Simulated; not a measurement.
# Tl3S3Ge, LC-ωPBE: a self-consistent calculation at fixed positions

Program: an electronic-structure code (development build), plane waves with its own PAW datasets. The cell is a known structure type with other elements put in, at an estimated volume. It was generated, and needn't be a real material.

## Input

Lengths are in Å, energies in eV and positions fractional. Keys for the starting density, mixing and convergence are left out.

```yaml
crystal:
  lattice:
    - [4.715555, 2.722524, 2.25952]
    - [-4.715555, 2.722524, 2.25952]
    - [0.0, -5.445057, 2.25952]
  atoms:
    - { symbol: Tl, position: [0.2052, 0.2052, 0.5896] }
    - { symbol: Tl, position: [0.5896, 0.2052, 0.2052] }
    - { symbol: Tl, position: [0.2052, 0.5896, 0.2052] }
    - { symbol: S, position: [0.6532, 0.6532, 0.0376] }
    - { symbol: S, position: [0.0376, 0.6532, 0.6532] }
    - { symbol: S, position: [0.6532, 0.0376, 0.6532] }
    - { symbol: Ge, position: [0.745, 0.745, 0.745] }
kpoints:
  mp_grid: { grid: [2, 2, 2], shift: [0, 0, 0] }
magnetization:
  spin_polarized: false
scf:
  occupations: { method: gaussian, width: 0.0263 }
hamiltonian:
  pseudopotentials: { kind: paw }
  xc: lc_wpbe
basis:
  ecutwfc: 420
```

## Result

The hybrid ran on the mesh above. Its free energy and density were then corrected to a 4×4×4 mesh, by adding the change that a PBE run showed between the two meshes.

- Free energy: -41306.5037 eV per cell, -5900.9291 eV per atom (its zero depends on the PAW datasets)
- Valence electrons: 71
- k-points at the start of the run: 4
- Spin: not polarised

Electrons near each atom are the smooth valence density's integral over a sphere (radii in Å: Tl 1.40, S 1.32, Ge 1.40). The spheres may overlap, only waves up to 11 Å⁻¹ are summed, and the values aren't ionic charges.

| Atom | Electrons |
|---|---|
| Tl 1 | 11.16 |
| Tl 2 | 11.16 |
| Tl 3 | 11.16 |
| S 4 | 5.43 |
| S 5 | 5.43 |
| S 6 | 5.43 |
| Ge 7 | 13.51 |

Long-wave Fourier components of the smooth valence density, as its integral over the cell times exp(-iG·r), in electrons:

| h k l | d, Å | Re | Im |
|---|---|---|---|
| 0 0 1 | 5.216 | -4.09 | 4.32 |
| 0 1 0 | 5.216 | -4.09 | 4.32 |
| 1 0 0 | 5.216 | -4.09 | 4.32 |
| 0 1 -1 | 4.716 | 4.57 | 0.00 |
| 1 0 -1 | 4.716 | 4.57 | 0.00 |
| 1 -1 0 | 4.716 | 4.57 | 0.00 |
| 1 1 -1 | 3.498 | -4.41 | 21.1 |
| 1 -1 1 | 3.498 | -4.41 | 21.1 |
| 1 -1 -1 | 3.498 | -4.41 | -21.1 |
| 0 1 1 | 3.131 | -15.1 | 12.0 |
| 1 0 1 | 3.131 | -15.1 | 12.0 |
| 1 1 0 | 3.131 | -15.1 | 12.0 |
| 0 1 -2 | 2.809 | 6.91 | -8.23 |
| 1 0 -2 | 2.809 | 6.91 | -8.23 |

This state isn't known to be the ground state.
